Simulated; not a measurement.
# Cs2InAgCl6, PBE: a self-consistent calculation at fixed positions

Program: an electronic-structure code (development build), plane waves with its own PAW datasets. The cell is strained, with displaced atoms. It was generated, and needn't be a real material.

## Input

Lengths are in Å, energies in eV and positions fractional. Keys for the starting density, mixing and convergence are left out.

```yaml
crystal:
  lattice:
    - [0.005919, 5.184019, 5.174642]
    - [4.964896, 0.001945, 5.178617]
    - [5.014991, 5.238089, -0.04815]
  atoms:
    - { symbol: Cs, position: [0.254452, 0.262595, 0.24304] }
    - { symbol: Cs, position: [0.742029, 0.761546, 0.737089] }
    - { symbol: In, position: [0.984232, 0.003596, 0.010601] }
    - { symbol: Ag, position: [0.524278, 0.488788, 0.502779] }
    - { symbol: Cl, position: [0.76408, 0.234807, 0.240437] }
    - { symbol: Cl, position: [0.251998, 0.764796, 0.233118] }
    - { symbol: Cl, position: [0.242213, 0.767939, 0.754363] }
    - { symbol: Cl, position: [0.767894, 0.237018, 0.764796] }
    - { symbol: Cl, position: [0.239987, 0.253083, 0.760063] }
    - { symbol: Cl, position: [0.764352, 0.74653, 0.249108] }
kpoints:
  mp_grid: { grid: [3, 3, 3], shift: [0.5, 0.0, 0.0] }
magnetization:
  spin_polarized: false
scf:
  occupations: { method: fermi_dirac }
  lower_state_search: "off"
hamiltonian:
  pseudopotentials: { kind: paw }
  xc: pbe
basis:
  ecutwfc: 420
```

## Result

- Free energy: -31020.1657 eV per cell, -3102.0166 eV per atom (its zero depends on the PAW datasets)
- Energy extrapolated to zero smearing: -31020.1656 eV per cell
- Valence electrons: 92
- k-points at the start of the run: 14
- Spin: not polarised

Electrons near each atom are the smooth valence density's integral over a sphere (radii in Å: Cs 1.40, In 1.40, Ag 1.40, Cl 1.28). The spheres may overlap, only waves up to 11 Å⁻¹ are summed, and the values aren't ionic charges.

| Atom | Electrons |
|---|---|
| Cs 1 | 6.69 |
| Cs 2 | 6.69 |
| In 3 | 11.57 |
| Ag 4 | 17.93 |
| Cl 5 | 6.33 |
| Cl 6 | 6.23 |
| Cl 7 | 6.26 |
| Cl 8 | 6.29 |
| Cl 9 | 6.23 |
| Cl 10 | 6.27 |

Long-wave Fourier components of the smooth valence density, as its integral over the cell times exp(-iG·r), in electrons:

| h k l | d, Å | Re | Im |
|---|---|---|---|
| 0 0 1 | 5.981 | -4.14 | -0.40 |
| 1 1 1 | 5.908 | -3.19 | 1.66 |
| 0 1 0 | 5.903 | -3.97 | -1.41 |
| 1 0 0 | 5.899 | -4.05 | 3.44 |
| 1 0 1 | 5.210 | 25.8 | -3.20 |
| 1 1 0 | 5.200 | 25.8 | -0.72 |
| 0 1 1 | 4.987 | 25.8 | -0.28 |
| 0 1 -1 | 3.699 | 22.4 | 0.09 |
| 2 1 1 | 3.662 | 21.9 | -1.23 |
| 1 1 2 | 3.622 | 22.1 | -1.83 |
| 1 0 -1 | 3.615 | 21.9 | -1.33 |
| 1 2 1 | 3.584 | 22.0 | -1.21 |
| 1 -1 0 | 3.583 | 21.7 | -0.92 |
| 1 0 2 | 3.149 | -6.36 | 2.34 |

This state isn't known to be the ground state.
